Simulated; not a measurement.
# Si4Fe4Nd4, PBE: a self-consistent calculation at fixed positions

Program: an electronic-structure code (development build), plane waves with its own PAW datasets. The cell is a known structure type with other elements put in, at an estimated volume. It was generated, and needn't be a real material.

## Input

Lengths are in Å, energies in eV and positions fractional. Keys for the starting density, mixing and convergence are left out.

```yaml
crystal:
  lattice:
    - [7.150721, 0.0, 0.0]
    - [0.0, 4.149789, 0.0]
    - [0.0, 0.0, 7.007625]
  atoms:
    - { symbol: Si, position: [0.1969, 0.25, 0.1115] }
    - { symbol: Si, position: [0.3031, 0.75, 0.6115] }
    - { symbol: Si, position: [0.6969, 0.25, 0.3885] }
    - { symbol: Si, position: [0.8031, 0.75, 0.8885] }
    - { symbol: Fe, position: [0.3601, 0.25, 0.4232] }
    - { symbol: Fe, position: [0.1399, 0.75, 0.9232] }
    - { symbol: Fe, position: [0.8601, 0.25, 0.0768] }
    - { symbol: Fe, position: [0.6399, 0.75, 0.5768] }
    - { symbol: Nd, position: [0.0086, 0.25, 0.676] }
    - { symbol: Nd, position: [0.4914, 0.75, 0.176] }
    - { symbol: Nd, position: [0.5086, 0.25, 0.824] }
    - { symbol: Nd, position: [0.9914, 0.75, 0.324] }
kpoints:
  mp_grid: { grid: [3, 4, 3], shift: [0.0, 0.0, 0.0] }
magnetization:
  spin_polarized: false
scf:
  occupations: { method: fermi_dirac }
  lower_state_search: "off"
hamiltonian:
  pseudopotentials: { kind: paw }
  xc: pbe
basis:
  ecutwfc: 420
```

## Result

- Free energy: -49789.9559 eV per cell, -4149.1630 eV per atom (its zero depends on the PAW datasets)
- Energy extrapolated to zero smearing: -49789.0275 eV per cell
- Valence electrons: 136
- k-points at the start of the run: 12
- Spin: not polarised

Electrons near each atom are the smooth valence density's integral over a sphere (radii in Å: Si 1.40, Fe 1.40, Nd 1.40). The spheres may overlap, only waves up to 11 Å⁻¹ are summed, and the values aren't ionic charges.

| Atom | Electrons |
|---|---|
| Si 1 | 3.58 |
| Si 2 | 3.58 |
| Si 3 | 3.58 |
| Si 4 | 3.58 |
| Fe 5 | 15.85 |
| Fe 6 | 15.85 |
| Fe 7 | 15.85 |
| Fe 8 | 15.85 |
| Nd 9 | 11.71 |
| Nd 10 | 11.71 |
| Nd 11 | 11.71 |
| Nd 12 | 11.71 |

Long-wave Fourier components of the smooth valence density, as the integral over the cell of the density times exp(-iG·r), in electrons:

| h k l | d, Å | Re | Im |
|---|---|---|---|
| 1 0 1 | 5.005 | 15.9 | 0.00 |
| 1 0 -1 | 5.005 | 15.9 | 0.00 |
| 2 0 0 | 3.575 | 17.0 | 0.00 |
| 0 1 1 | 3.571 | 0.88 | 0.00 |
| 0 1 -1 | 3.571 | -0.88 | 0.00 |
| 0 0 2 | 3.504 | 10.5 | 0.00 |
| 1 1 1 | 3.195 | 29.4 | 0.00 |
| 1 1 -1 | 3.195 | 29.4 | 0.00 |
| 1 -1 1 | 3.195 | -29.4 | 0.00 |
| 1 -1 -1 | 3.195 | -29.4 | 0.00 |
| 2 0 1 | 3.185 | 22.4 | 0.00 |
| 2 0 -1 | 3.185 | -22.4 | 0.00 |
| 1 0 2 | 3.146 | 24.0 | 0.00 |
| 1 0 -2 | 3.146 | -24.0 | 0.00 |

This state isn't known to be the ground state. Spin polarisation was switched off, and a magnetic state may lie much lower.
